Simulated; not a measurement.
# La2H4, LDA: a self-consistent calculation at fixed positions

Program: an electronic-structure code (development build), plane waves with its own PAW datasets. The cell is a known structure type with other elements put in, at an estimated volume. It was generated, and needn't be a real material.

## Input

Lengths are in Å, energies in eV and positions fractional. Keys for the starting density, mixing and convergence are left out.

```yaml
crystal:
  lattice:
    - [5.28844, 0.0, 0.0]
    - [0.0, 5.28844, 0.0]
    - [0.0, 0.0, 3.501629]
  atoms:
    - { symbol: La, position: [0.0, 0.0, 0.0] }
    - { symbol: La, position: [0.5, 0.5, 0.5] }
    - { symbol: H, position: [0.3051, 0.3051, 0.0] }
    - { symbol: H, position: [0.1949, 0.8051, 0.5] }
    - { symbol: H, position: [0.6949, 0.6949, 0.0] }
    - { symbol: H, position: [0.8051, 0.1949, 0.5] }
kpoints:
  mp_grid: { grid: [4, 4, 5], shift: [0.0, 0.0, 0.5] }
magnetization:
  spin_polarized: false
scf:
  occupations: { method: cold, width: 0.0162 }
  lower_state_search: "off"
hamiltonian:
  pseudopotentials: { kind: paw }
  xc: lda
basis:
  ecutwfc: 420
```

## Result

- Free energy: -12216.4560 eV per cell, -2036.0760 eV per atom (its zero depends on the PAW datasets)
- Energy extrapolated to zero smearing: -12216.4556 eV per cell
- Valence electrons: 26
- k-points at the start of the run: 18
- Spin: not polarised

Electrons near each atom are the smooth valence density's integral over a sphere (radii in Å: La 1.40, H 0.66). The spheres may overlap, only waves up to 11 Å⁻¹ are summed, and the values aren't ionic charges.

| Atom | Electrons |
|---|---|
| La 1 | 8.26 |
| La 2 | 8.26 |
| H 3 | 0.68 |
| H 4 | 0.68 |
| H 5 | 0.68 |
| H 6 | 0.68 |

Long-wave Fourier components of the smooth valence density, as its integral over the cell times exp(-iG·r), in electrons:

| h k l | d, Å | Re | Im |
|---|---|---|---|
| 1 1 0 | 3.740 | 11.3 | 0.00 |
| 1 -1 0 | 3.740 | 11.3 | 0.00 |
| 0 1 1 | 2.920 | 6.61 | 0.00 |
| 0 1 -1 | 2.920 | 6.61 | 0.00 |
| 1 0 1 | 2.920 | 6.61 | 0.00 |
| 1 0 -1 | 2.920 | 6.61 | 0.00 |
| 0 2 0 | 2.644 | 4.28 | 0.00 |
| 2 0 0 | 2.644 | 4.28 | 0.00 |
| 1 1 1 | 2.556 | -2.48 | 0.00 |
| 1 1 -1 | 2.556 | -2.48 | 0.00 |
| 1 -1 1 | 2.556 | 2.48 | 0.00 |
| 1 -1 -1 | 2.556 | 2.48 | 0.00 |
| 1 2 0 | 2.365 | 1.48 | 0.00 |
| 1 -2 0 | 2.365 | -1.48 | 0.00 |

This state isn't known to be the ground state.
